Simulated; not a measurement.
# Tl4Zr2S6, PBE: a self-consistent calculation at fixed positions

Program: an electronic-structure code (development build), plane waves with its own PAW datasets. The cell is disordered. It was generated, and needn't be a real material.

## Input

Lengths are in Å, energies in eV and positions fractional. Keys for the starting density, mixing and convergence are left out.

```yaml
crystal:
  lattice:
    - [5.701685, -0.138386, 1.838838]
    - [0.01287, 7.418171, -1.429574]
    - [-0.322883, -0.308758, 7.747317]
  atoms:
    - { symbol: Tl, position: [0.274639, 0.6429, 0.725075] }
    - { symbol: Tl, position: [0.302228, 0.219249, 0.727141] }
    - { symbol: Tl, position: [0.154151, 0.294491, 0.383256] }
    - { symbol: Tl, position: [0.44488, 0.97409, 0.093712] }
    - { symbol: Zr, position: [0.540633, 0.631621, 0.282192] }
    - { symbol: Zr, position: [0.006329, 0.873764, 0.501339] }
    - { symbol: S, position: [0.936084, 0.00888, 0.917586] }
    - { symbol: S, position: [0.688931, 0.42692, 0.551148] }
    - { symbol: S, position: [0.771182, 0.256674, 0.207611] }
    - { symbol: S, position: [0.787944, 0.376795, 0.906558] }
    - { symbol: S, position: [0.013655, 0.771466, 0.092352] }
    - { symbol: S, position: [0.731592, 0.691206, 0.825535] }
kpoints:
  mp_grid: { grid: [3, 3, 3], shift: [0.5, 0.5, 0.0] }
magnetization:
  spin_polarized: false
scf:
  occupations: { method: fermi_dirac }
  lower_state_search: "off"
hamiltonian:
  pseudopotentials: { kind: paw }
  xc: pbe
basis:
  ecutwfc: 420
```

## Result

- Free energy: -59552.2129 eV per cell, -4962.6844 eV per atom (its zero depends on the PAW datasets)
- Energy extrapolated to zero smearing: -59552.0422 eV per cell
- Valence electrons: 112
- k-points at the start of the run: 14
- Spin: not polarised

Electrons near each atom are the smooth valence density's integral over a sphere (radii in Å: Tl 1.40, Zr 1.40, S 1.32). The spheres may overlap, only waves up to 11 Å⁻¹ are summed, and the values aren't ionic charges.

| Atom | Electrons |
|---|---|
| Tl 1 | 11.23 |
| Tl 2 | 11.20 |
| Tl 3 | 11.23 |
| Tl 4 | 11.23 |
| Zr 5 | 9.62 |
| Zr 6 | 9.64 |
| S 7 | 5.12 |
| S 8 | 5.11 |
| S 9 | 5.09 |
| S 10 | 4.99 |
| S 11 | 5.12 |
| S 12 | 5.10 |

Long-wave Fourier components of the smooth valence density, as the integral over the cell of the density times exp(-iG·r), in electrons:

| h k l | d, Å | Re | Im |
|---|---|---|---|
| 0 1 0 | 7.354 | -1.20 | 2.04 |
| 0 0 1 | 7.301 | -2.71 | 2.42 |
| 0 1 -1 | 5.850 | 11.8 | 9.53 |
| 1 0 0 | 5.773 | -0.08 | -11.0 |
| 1 0 1 | 5.230 | 0.77 | 14.3 |
| 0 1 1 | 4.700 | 10.1 | 0.11 |
| 1 -1 1 | 4.656 | -11.4 | 1.24 |
| 1 -1 0 | 4.584 | 11.0 | -3.30 |
| 1 1 0 | 4.499 | 1.88 | -6.80 |
| 1 0 -1 | 4.050 | -16.4 | 5.86 |
| 1 1 1 | 3.953 | -15.6 | -1.07 |
| 1 1 -1 | 3.718 | 6.76 | -5.24 |
| 0 2 0 | 3.677 | -13.2 | 0.57 |
| 0 0 2 | 3.651 | -9.00 | 0.36 |

This state isn't known to be the ground state.
